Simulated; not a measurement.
# Sr2B3GaIr4, PBE0: a self-consistent calculation at fixed positions

Program: an electronic-structure code (development build), plane waves with its own PAW datasets. The cell is a crystal's, with a point defect. It was generated, and needn't be a real material.

## Input

Lengths are in Å, energies in eV and positions fractional. Keys for the starting density, mixing and convergence are left out.

```yaml
crystal:
  lattice:
    - [0.095973, 4.895487, 3.035042]
    - [-0.054727, -4.891231, 3.0284]
    - [5.438156, 0.08379, -2.99503]
  atoms:
    - { symbol: Sr, position: [0.980556, 0.999343, 0.986612] }
    - { symbol: Sr, position: [0.741253, 0.247036, 0.51326] }
    - { symbol: B, position: [0.323933, 0.665566, 0.994684] }
    - { symbol: Ga, position: [0.670149, 0.312375, 0.996976] }
    - { symbol: B, position: [0.449355, 0.584397, 0.490464] }
    - { symbol: B, position: [0.103747, 0.921578, 0.497149] }
    - { symbol: Ir, position: [0.372545, 0.378419, 0.740545] }
    - { symbol: Ir, position: [0.643106, 0.642945, 0.281482] }
    - { symbol: Ir, position: [0.381185, 0.867801, 0.758268] }
    - { symbol: Ir, position: [0.132827, 0.641301, 0.245744] }
kpoints:
  mp_grid: { grid: [2, 2, 2], shift: [0, 0, 0] }
magnetization:
  spin_polarized: false
scf:
  occupations: { method: fermi_dirac }
hamiltonian:
  pseudopotentials: { kind: paw }
  xc: pbe0
basis:
  ecutwfc: 420
```

## Result

The hybrid ran on the mesh above. Its free energy and density were then corrected to a 4×4×4 mesh, by adding the change that a PBE run showed between the two meshes.

- Free energy: -59086.3334 eV per cell, -5908.6333 eV per atom (its zero depends on the PAW datasets)
- Valence electrons: 110
- k-points at the start of the run: 8
- Spin: not polarised

Electrons near each atom are the smooth valence density's integral over a sphere (radii in Å: Sr 1.40, B 1.15, Ga 1.40, Ir 1.40). The spheres may overlap, only waves up to 11 Å⁻¹ are summed, and the values aren't ionic charges.

| Atom | Electrons |
|---|---|
| Sr 1 | 8.07 |
| Sr 2 | 8.09 |
| B 3 | 3.04 |
| Ga 4 | 13.53 |
| B 5 | 3.18 |
| B 6 | 3.10 |
| Ir 7 | 16.34 |
| Ir 8 | 16.43 |
| Ir 9 | 16.51 |
| Ir 10 | 16.43 |

Long-wave Fourier components of the smooth valence density, as its integral over the cell times exp(-iG·r), in electrons:

| h k l | d, Å | Re | Im |
|---|---|---|---|
| 0 0 1 | 5.456 | 6.54 | 1.61 |
| 1 -1 0 | 4.892 | -5.74 | -5.71 |
| 1 0 0 | 4.713 | -18.9 | -4.92 |
| 0 1 -1 | 4.667 | -17.1 | -20.9 |
| 0 1 0 | 4.649 | -15.8 | 8.64 |
| 1 0 -1 | 4.612 | -15.1 | 20.9 |
| 1 -1 1 | 3.700 | -3.98 | -5.18 |
| 1 -1 -1 | 3.587 | -0.08 | -5.19 |
| 1 1 -1 | 3.031 | 8.05 | 1.26 |
| 1 0 1 | 3.012 | 15.1 | -12.4 |
| 0 1 -2 | 2.978 | 17.7 | -25.7 |
| 0 1 1 | 2.965 | 17.4 | 7.71 |
| 1 0 -2 | 2.934 | 15.0 | 26.4 |
| 2 -1 0 | 2.802 | 2.24 | 5.80 |

This state isn't known to be the ground state.
